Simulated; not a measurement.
# Sn, PBE: a self-consistent calculation at fixed positions

Program: an electronic-structure code (development build), plane waves with its own PAW datasets. The system is an isolated atom, molecule or cluster in a periodic box.

## Input

Lengths are in Å, energies in eV and positions fractional. Keys for the starting density, mixing and convergence are left out.

```yaml
crystal:
  lattice:
    - [8.575695, 0.0, 0.0]
    - [0.0, 8.072275, 0.0]
    - [0.0, 0.0, 9.355388]
  atoms:
    - { symbol: Sn, position: [0.667557, 0.449076, 0.054983] }
kpoints:
  mp_grid: { grid: [1, 1, 1], shift: [0.0, 0.0, 0.0] }
magnetization:
  spin_polarized: false
scf:
  occupations: { method: fermi_dirac }
  lower_state_search: "off"
hamiltonian:
  pseudopotentials: { kind: paw }
  xc: pbe
basis:
  ecutwfc: 420
```

## Result

- Free energy: -6020.7361 eV per cell, -6020.7361 eV per atom (its zero depends on the PAW datasets)
- Energy extrapolated to zero smearing: -6020.5452 eV per cell
- Valence electrons: 14
- k-points at the start of the run: 1
- Spin: not polarised

Electrons near each atom are the smooth valence density's integral over a sphere (radii in Å: Sn 1.40). The spheres may overlap, only waves up to 11 Å⁻¹ are summed, and the values aren't ionic charges.

| Atom | Electrons |
|---|---|
| Sn 1 | 11.96 |

Long-wave Fourier components of the smooth valence density, as its integral over the cell times exp(-iG·r), in electrons:

| h k l | d, Å | Re | Im |
|---|---|---|---|
| 0 0 1 | 9.355 | 12.2 | -4.40 |
| 1 0 0 | 8.576 | -6.35 | 11.1 |
| 0 1 0 | 8.072 | -12.1 | -3.99 |
| 1 0 1 | 6.322 | -2.06 | 11.8 |
| 1 0 -1 | 6.322 | -9.11 | 7.79 |
| 0 1 1 | 6.112 | -11.9 | 0.30 |
| 0 1 -1 | 6.112 | -9.34 | -7.34 |
| 1 1 0 | 5.878 | 8.73 | -7.86 |
| 1 -1 0 | 5.878 | 2.31 | -11.5 |
| 1 1 1 | 4.977 | 5.22 | -9.73 |
| 1 1 -1 | 4.977 | 10.2 | -4.17 |
| 1 -1 1 | 4.977 | -1.62 | -10.9 |
| 1 -1 -1 | 4.977 | 5.71 | -9.46 |
| 0 0 2 | 4.678 | 8.27 | -6.84 |

This state isn't known to be the ground state.
